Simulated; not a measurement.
# KGe4P3, B3LYP: a self-consistent calculation at fixed positions

Program: an electronic-structure code (development build), plane waves with its own PAW datasets. The cell is a known structure type with other elements put in, at an estimated volume. It was generated, and needn't be a real material.

## Input

Lengths are in Å, energies in eV and positions fractional. Keys for the starting density, mixing and convergence are left out.

```yaml
crystal:
  lattice:
    - [4.12623, 0.0, 0.0]
    - [-2.063115, 3.573421, 0.0]
    - [0.0, -2.382277, 11.622345]
  atoms:
    - { symbol: K, position: [0.5, 0.0, 0.5] }
    - { symbol: Ge, position: [0.30324, 0.60648, 0.90972] }
    - { symbol: Ge, position: [0.69676, 0.39352, 0.09028] }
    - { symbol: Ge, position: [0.08656, 0.17312, 0.25968] }
    - { symbol: Ge, position: [0.91344, 0.82688, 0.74032] }
    - { symbol: P, position: [0.23407, 0.46814, 0.70221] }
    - { symbol: P, position: [0.76593, 0.53186, 0.29779] }
    - { symbol: P, position: [0.0, 0.0, 0.0] }
kpoints:
  mp_grid: { grid: [3, 3, 1], shift: [0, 0, 0] }
magnetization:
  spin_polarized: false
scf:
  occupations: { method: fermi_dirac, width: 0.0385 }
hamiltonian:
  pseudopotentials: { kind: paw }
  xc: b3lyp
basis:
  ecutwfc: 420
```

## Result

The hybrid ran on the mesh above. Its free energy and density were then corrected to a 5×5×2 mesh, by adding the change that a BLYP run showed between the two meshes.

- Free energy: -21037.6561 eV per cell, -2629.7070 eV per atom (its zero depends on the PAW datasets)
- Valence electrons: 80
- k-points at the start of the run: 4
- Spin: not polarised

Electrons near each atom are the smooth valence density's integral over a sphere (radii in Å: K 1.40, Ge 1.40, P 1.39). The spheres may overlap, only waves up to 11 Å⁻¹ are summed, and the values aren't ionic charges.

| Atom | Electrons |
|---|---|
| K 1 | 7.89 |
| Ge 2 | 12.94 |
| Ge 3 | 12.94 |
| Ge 4 | 12.97 |
| Ge 5 | 12.97 |
| P 6 | 4.69 |
| P 7 | 4.69 |
| P 8 | 4.61 |

Long-wave Fourier components of the smooth valence density, as its integral over the cell times exp(-iG·r), in electrons:

| h k l | d, Å | Re | Im |
|---|---|---|---|
| 0 0 1 | 11.622 | 14.6 | 0.00 |
| 0 0 2 | 5.811 | -9.37 | 0.00 |
| 0 0 3 | 3.874 | 2.18 | 0.00 |
| 0 1 -1 | 3.555 | 8.24 | 0.00 |
| 1 0 0 | 3.555 | 8.30 | 0.00 |
| 1 -1 0 | 3.555 | 8.30 | 0.00 |
| 0 1 0 | 3.501 | -3.28 | 0.00 |
| 1 0 -1 | 3.501 | -3.32 | 0.00 |
| 1 -1 1 | 3.501 | -3.32 | 0.00 |
| 0 1 -2 | 3.306 | 4.78 | 0.00 |
| 1 0 1 | 3.306 | 4.81 | 0.00 |
| 1 -1 -1 | 3.306 | 4.81 | 0.00 |
| 0 1 1 | 3.180 | -39.3 | 0.00 |
| 1 0 -2 | 3.180 | -39.4 | 0.00 |

This state isn't known to be the ground state.
